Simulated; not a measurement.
# NaCrS2, r2SCAN50: a self-consistent calculation at fixed positions

Program: an electronic-structure code (development build), plane waves with its own PAW datasets. The cell is strained, with displaced atoms. It was generated, and needn't be a real material.

## Input

Lengths are in Å, energies in eV and positions fractional. Keys for the starting density, mixing and convergence are left out.

```yaml
crystal:
  lattice:
    - [3.632273, -0.002073, -0.000516]
    - [-1.817932, 3.145981, 0.0027]
    - [-1.817672, 1.05447, 6.592957]
  atoms:
    - { symbol: Na, position: [0.504544, 0.504311, 0.507117], spin: 0.0 }
    - { symbol: Cr, position: [0.994044, 0.008923, 0.994436], spin: 3.0 }
    - { symbol: S, position: [0.2669, 0.727669, 0.79456], spin: 0.0 }
    - { symbol: S, position: [0.734062, 0.267292, 0.196627], spin: 0.0 }
kpoints:
  mp_grid: { grid: [4, 4, 2], shift: [0, 0, 0] }
magnetization:
  spin_polarized: true
scf:
  occupations: { method: fermi_dirac }
hamiltonian:
  pseudopotentials: { kind: paw }
  xc: r2scan50
basis:
  ecutwfc: 500
```

## Result

The hybrid ran on the mesh above. Its free energy and density were then corrected to a 6×6×3 mesh, by adding the change that an r2SCAN run showed between the two meshes.

- Free energy: -6684.2147 eV per cell, -1671.0537 eV per atom (its zero depends on the PAW datasets)
- Valence electrons: 35
- k-points at the start of the run: 20
- Spin: collinear
- Total spin moment of the cell: about 3.0 μB

Electrons near each atom are the smooth valence density's integral over a sphere (radii in Å: Na 1.40, Cr 1.40, S 1.32). The spheres may overlap, only waves up to 11 Å⁻¹ are summed, and the values aren't ionic charges. The spin moments are the program's own, from other spheres that don't overlap.

| Atom | Electrons | Spin moment, μB |
|---|---|---|
| Na 1 | 8.27 | 0.00 |
| Cr 2 | 13.03 | 2.97 |
| S 3 | 5.47 | -0.10 |
| S 4 | 5.44 | -0.11 |

Long-wave Fourier components of the smooth valence density, as the integral over the cell of the density times exp(-iG·r), in electrons:

| h k l | d, Å | Re | Im |
|---|---|---|---|
| 0 0 1 | 6.592 | 7.47 | 0.89 |
| 0 0 2 | 3.296 | 11.5 | -0.23 |
| 1 -1 -1 | 3.108 | 2.23 | 0.28 |
| 1 0 0 | 3.105 | 2.10 | 0.54 |
| 0 1 0 | 3.105 | 1.97 | -0.35 |
| 0 1 1 | 2.998 | 10.6 | -0.92 |
| 1 -1 0 | 2.998 | 10.6 | 0.96 |
| 1 0 -1 | 2.996 | 10.6 | 0.30 |
| 1 -1 -2 | 2.656 | 18.6 | 0.47 |
| 1 0 1 | 2.654 | 18.6 | 0.25 |
| 0 1 -1 | 2.652 | 18.5 | -0.71 |
| 0 1 2 | 2.463 | 0.33 | 0.69 |
| 1 -1 1 | 2.461 | 0.09 | 1.30 |
| 1 0 -2 | 2.461 | 0.23 | -0.52 |

This state isn't known to be the ground state. The atoms' spin moments are those before the correction to the finer mesh. A hybrid can settle in a wrong state on a partly filled d or f shell, so these values are doubtful.
